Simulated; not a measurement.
# Tl4Nd2Pd2, r2SCAN: a self-consistent calculation at fixed positions

Program: an electronic-structure code (development build), plane waves with its own PAW datasets. The cell is a known structure type with other elements put in, at an estimated volume. It was generated, and needn't be a real material.

## Input

Lengths are in Å, energies in eV and positions fractional. Keys for the starting density, mixing and convergence are left out.

```yaml
crystal:
  lattice:
    - [4.50467002, 0.0, 0.0]
    - [0.0, 4.50467002, 0.0]
    - [0.0, 0.0, 9.6504874]
  atoms:
    - { symbol: Tl, position: [0.25, 0.25, 0.8174] }
    - { symbol: Tl, position: [0.75, 0.75, 0.1826] }
    - { symbol: Nd, position: [0.75, 0.75, 0.7617] }
    - { symbol: Nd, position: [0.25, 0.25, 0.2383] }
    - { symbol: Tl, position: [0.75, 0.25, 0.5] }
    - { symbol: Tl, position: [0.25, 0.75, 0.5] }
    - { symbol: Pd, position: [0.75, 0.25, 0.0] }
    - { symbol: Pd, position: [0.25, 0.75, 0.0] }
kpoints:
  mp_grid: { grid: [4, 4, 2], shift: [0.0, 0.0, 0.5] }
magnetization:
  spin_polarized: false
scf:
  occupations: { method: fermi_dirac }
  lower_state_search: standard
hamiltonian:
  pseudopotentials: { kind: paw }
  xc: r2scan
basis:
  ecutwfc: 500
```

## Result

- Free energy: -74493.6098 eV per cell, -9311.7012 eV per atom (its zero depends on the PAW datasets)
- Energy extrapolated to zero smearing: -74493.1780 eV per cell
- Valence electrons: 116
- k-points at the start of the run: 16 (the crystal's symmetry wasn't imposed)
- Spin: not polarised

Electrons near each atom are the smooth valence density's integral over a sphere (radii in Å: Tl 1.40, Nd 1.40, Pd 1.40). The spheres may overlap, only waves up to 11 Å⁻¹ are summed, and the values aren't ionic charges.

| Atom | Electrons |
|---|---|
| Tl 1 | 11.44 |
| Tl 2 | 11.44 |
| Nd 3 | 11.50 |
| Nd 4 | 11.50 |
| Tl 5 | 11.35 |
| Tl 6 | 11.36 |
| Pd 7 | 17.28 |
| Pd 8 | 17.28 |

Long-wave Fourier components of the smooth valence density, as its integral over the cell times exp(-iG·r), in electrons:

| h k l | d, Å | Re | Im |
|---|---|---|---|
| 0 0 1 | 9.650 | 22.0 | 0.00 |
| 0 0 2 | 4.825 | 17.1 | 0.00 |
| 0 1 1 | 4.082 | -1.20 | -0.01 |
| 0 1 -1 | 4.082 | 1.20 | -0.01 |
| 1 0 1 | 4.082 | -1.20 | 0.01 |
| 1 0 -1 | 4.082 | 1.20 | 0.01 |
| 0 1 2 | 3.293 | 9.18 | 0.00 |
| 0 1 -2 | 3.293 | -9.18 | 0.00 |
| 1 0 2 | 3.293 | 9.18 | 0.00 |
| 1 0 -2 | 3.293 | -9.18 | 0.00 |
| 0 0 3 | 3.217 | -7.53 | 0.00 |
| 1 1 0 | 3.185 | 10.6 | 0.00 |
| 1 -1 0 | 3.185 | -10.6 | 0.00 |
| 1 1 1 | 3.025 | 2.92 | 0.00 |

This state isn't known to be the ground state.
